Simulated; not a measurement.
# Pb2Mn3O4Cl2, a composed functional: a self-consistent calculation at fixed positions

Program: an electronic-structure code (development build), plane waves with its own PAW datasets. The cell is a known structure type with other elements put in, then strained and with its atoms displaced. It was generated, and needn't be a real material.

## Input

Lengths are in Å, energies in eV and positions fractional. Keys for the starting density, mixing and convergence are left out.

```yaml
crystal:
  lattice:
    - [0.0166, 5.175355, -0.088302]
    - [5.37383, 0.0166, 0.030951]
    - [2.656483, 2.70648, -6.644399]
  atoms:
    - { symbol: Pb, position: [0.301556, 0.331994, 0.283952] }
    - { symbol: Pb, position: [0.624774, 0.646234, 0.725474] }
    - { symbol: Mn, position: [0.49556, 0.010039, 0.996599] }
    - { symbol: Mn, position: [0.005661, 0.490413, 0.018742] }
    - { symbol: Mn, position: [0.971976, 0.02469, 0.000963] }
    - { symbol: O, position: [0.237701, 0.262374, 0.007885] }
    - { symbol: O, position: [0.26951, 0.755789, 0.017231] }
    - { symbol: O, position: [0.737739, 0.751021, 0.005141] }
    - { symbol: O, position: [0.749692, 0.264126, 0.984031] }
    - { symbol: Cl, position: [0.763365, 0.259373, 0.487486] }
    - { symbol: Cl, position: [0.280404, 0.806964, 0.460547] }
kpoints:
  mp_grid: { grid: [4, 4, 3], shift: [0.5, 0.0, 0.5] }
magnetization:
  spin_polarized: false
scf:
  occupations: { method: fermi_dirac }
  lower_state_search: "off"
hamiltonian:
  pseudopotentials: { kind: paw }
  xc: { exchange: rpw86, correlation: none }
basis:
  ecutwfc: 420
```

## Result

- Free energy: -39795.7548 eV per cell, -3617.7959 eV per atom (its zero depends on the PAW datasets)
- Energy extrapolated to zero smearing: -39795.5294 eV per cell
- Valence electrons: 111
- k-points at the start of the run: 24
- Spin: not polarised

Electrons near each atom are the smooth valence density's integral over a sphere (radii in Å: Pb 1.40, Mn 1.40, O 0.95, Cl 1.28). The spheres may overlap, only waves up to 11 Å⁻¹ are summed, and the values aren't ionic charges.

| Atom | Electrons |
|---|---|
| Pb 1 | 11.95 |
| Pb 2 | 11.81 |
| Mn 3 | 15.99 |
| Mn 4 | 15.62 |
| Mn 5 | 15.65 |
| O 6 | 5.89 |
| O 7 | 5.81 |
| O 8 | 5.76 |
| O 9 | 5.86 |
| Cl 10 | 6.25 |
| Cl 11 | 6.24 |

Long-wave Fourier components of the smooth valence density, as its integral over the cell times exp(-iG·r), in electrons:

| h k l | d, Å | Re | Im |
|---|---|---|---|
| 0 0 1 | 6.612 | 47.0 | -3.76 |
| 0 1 0 | 4.999 | 1.90 | -4.62 |
| 0 1 1 | 4.958 | -2.94 | -2.36 |
| 1 0 1 | 4.874 | -4.97 | -3.34 |
| 1 0 0 | 4.763 | 0.54 | -0.98 |
| 1 1 1 | 3.739 | -3.87 | 6.50 |
| 1 -1 0 | 3.715 | -3.56 | 7.29 |
| 0 1 -1 | 3.428 | 23.1 | -2.31 |
| 1 0 2 | 3.413 | 21.9 | 0.68 |
| 0 1 2 | 3.389 | 25.6 | -0.06 |
| 0 0 2 | 3.306 | 43.1 | 0.42 |
| 1 0 -1 | 3.301 | 26.8 | 6.28 |
| 1 -1 1 | 3.284 | -5.89 | 6.82 |
| 1 1 2 | 3.278 | -2.11 | 1.58 |

This state isn't known to be the ground state.
